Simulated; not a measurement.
# Si2Rh4Ce2, r2SCAN: a self-consistent calculation at fixed positions

Program: an electronic-structure code (development build), plane waves with its own PAW datasets. The cell is strained, with displaced atoms. It was generated, and needn't be a real material.

## Input

Lengths are in Å, energies in eV and positions fractional. Keys for the starting density, mixing and convergence are left out.

```yaml
crystal:
  lattice:
    - [4.085363, 0.000272, -0.004272]
    - [2.042084, -8.963748, 0.010329]
    - [0.004299, 0.005719, -4.118767]
  atoms:
    - { symbol: Si, position: [0.292639, 0.353407, 0.715797] }
    - { symbol: Si, position: [0.655924, 0.647129, 0.220724] }
    - { symbol: Rh, position: [0.81063, 0.500331, 0.767305] }
    - { symbol: Rh, position: [0.262955, 0.499134, 0.225972] }
    - { symbol: Ce, position: [0.046663, 0.830441, 0.744287] }
    - { symbol: Ce, position: [0.857525, 0.22288, 0.263607] }
    - { symbol: Rh, position: [0.438616, 0.111191, 0.748588] }
    - { symbol: Rh, position: [0.565648, 0.900948, 0.234915] }
kpoints:
  mp_grid: { grid: [5, 2, 5], shift: [0.5, 0.0, 0.5] }
magnetization:
  spin_polarized: false
scf:
  occupations: { method: fermi_dirac }
  lower_state_search: standard
hamiltonian:
  pseudopotentials: { kind: paw }
  xc: r2scan
basis:
  ecutwfc: 500
```

## Result

- Free energy: -40125.6056 eV per cell, -5015.7007 eV per atom (its zero depends on the PAW datasets)
- Energy extrapolated to zero smearing: -40125.4252 eV per cell
- Valence electrons: 100
- k-points at the start of the run: 26
- Spin: not polarised

Electrons near each atom are the smooth valence density's integral over a sphere (radii in Å: Si 1.40, Rh 1.40, Ce 1.40). The spheres may overlap, only waves up to 11 Å⁻¹ are summed, and the values aren't ionic charges.

| Atom | Electrons |
|---|---|
| Si 1 | 4.34 |
| Si 2 | 3.91 |
| Rh 3 | 16.62 |
| Rh 4 | 16.53 |
| Ce 5 | 9.30 |
| Ce 6 | 9.30 |
| Rh 7 | 16.50 |
| Rh 8 | 16.46 |

Long-wave Fourier components of the smooth valence density, as its integral over the cell times exp(-iG·r), in electrons:

| h k l | d, Å | Re | Im |
|---|---|---|---|
| 0 1 0 | 8.964 | -4.07 | -2.21 |
| 0 2 0 | 4.482 | 21.8 | 3.45 |
| 0 0 1 | 4.119 | 3.65 | 0.14 |
| 1 0 0 | 3.983 | -11.3 | 2.48 |
| 1 1 0 | 3.983 | -20.3 | 3.40 |
| 0 1 -1 | 3.747 | -9.11 | 0.36 |
| 0 1 1 | 3.739 | 4.04 | 3.01 |
| 1 -1 0 | 3.373 | -14.4 | -0.28 |
| 1 2 0 | 3.372 | -10.9 | 1.03 |
| 0 2 -1 | 3.037 | -9.99 | 0.30 |
| 0 2 1 | 3.029 | 17.2 | 1.02 |
| 0 3 0 | 2.988 | -34.8 | 4.55 |
| 1 0 1 | 2.867 | -6.49 | 6.30 |
| 1 1 1 | 2.865 | 6.33 | -5.36 |

This state isn't known to be the ground state.
